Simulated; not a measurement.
# Pt3Sn, PBE: a self-consistent calculation at fixed positions

Program: an electronic-structure code (development build), plane waves with its own PAW datasets. The cell is strained, with displaced atoms. It was generated, and needn't be a real material.

## Input

Lengths are in Å, energies in eV and positions fractional. Keys for the starting density, mixing and convergence are left out.

```yaml
crystal:
  lattice:
    - [4.00093, 0.073801, -0.007489]
    - [0.073801, 3.977656, 0.06609]
    - [-0.007489, 0.06609, 4.04387]
  atoms:
    - { symbol: Pt, position: [0.981525, 0.501274, 0.519504] }
    - { symbol: Pt, position: [0.50488, 0.012077, 0.501802] }
    - { symbol: Pt, position: [0.501611, 0.50914, 0.984576] }
    - { symbol: Sn, position: [0.996839, 0.020243, 0.998774] }
kpoints:
  mp_grid: { grid: [5, 5, 5], shift: [0.5, 0.0, 0.5] }
magnetization:
  spin_polarized: false
scf:
  occupations: { method: fermi_dirac }
  lower_state_search: "off"
hamiltonian:
  pseudopotentials: { kind: paw }
  xc: pbe
basis:
  ecutwfc: 420
```

## Result

- Free energy: -43594.4720 eV per cell, -10898.6180 eV per atom (its zero depends on the PAW datasets)
- Energy extrapolated to zero smearing: -43594.4520 eV per cell
- Valence electrons: 68
- k-points at the start of the run: 63
- Spin: not polarised

Electrons near each atom are the smooth valence density's integral over a sphere (radii in Å: Pt 1.40, Sn 1.40). The spheres may overlap, only waves up to 11 Å⁻¹ are summed, and the values aren't ionic charges.

| Atom | Electrons |
|---|---|
| Pt 1 | 17.13 |
| Pt 2 | 17.11 |
| Pt 3 | 17.12 |
| Sn 4 | 12.41 |

Long-wave Fourier components of the smooth valence density, as its integral over the cell times exp(-iG·r), in electrons:

| h k l | d, Å | Re | Im |
|---|---|---|---|
| 0 0 1 | 4.042 | -3.44 | 3.19 |
| 1 0 0 | 3.999 | -3.54 | 2.30 |
| 0 1 0 | 3.974 | -3.54 | -1.41 |
| 0 1 1 | 2.882 | -2.72 | -1.80 |
| 1 1 0 | 2.873 | -2.56 | -1.56 |
| 1 0 -1 | 2.849 | -2.24 | -1.46 |
| 1 0 1 | 2.836 | -2.55 | -1.03 |
| 0 1 -1 | 2.788 | -2.51 | 2.35 |
| 1 -1 0 | 2.768 | -2.50 | -0.10 |
| 1 1 1 | 2.365 | 31.1 | -1.49 |
| 1 1 -1 | 2.319 | 30.0 | -0.95 |
| 1 -1 -1 | 2.312 | 29.9 | 2.87 |
| 1 -1 1 | 2.256 | 29.1 | 2.30 |
| 0 0 2 | 2.021 | 24.4 | -0.39 |

This state isn't known to be the ground state.
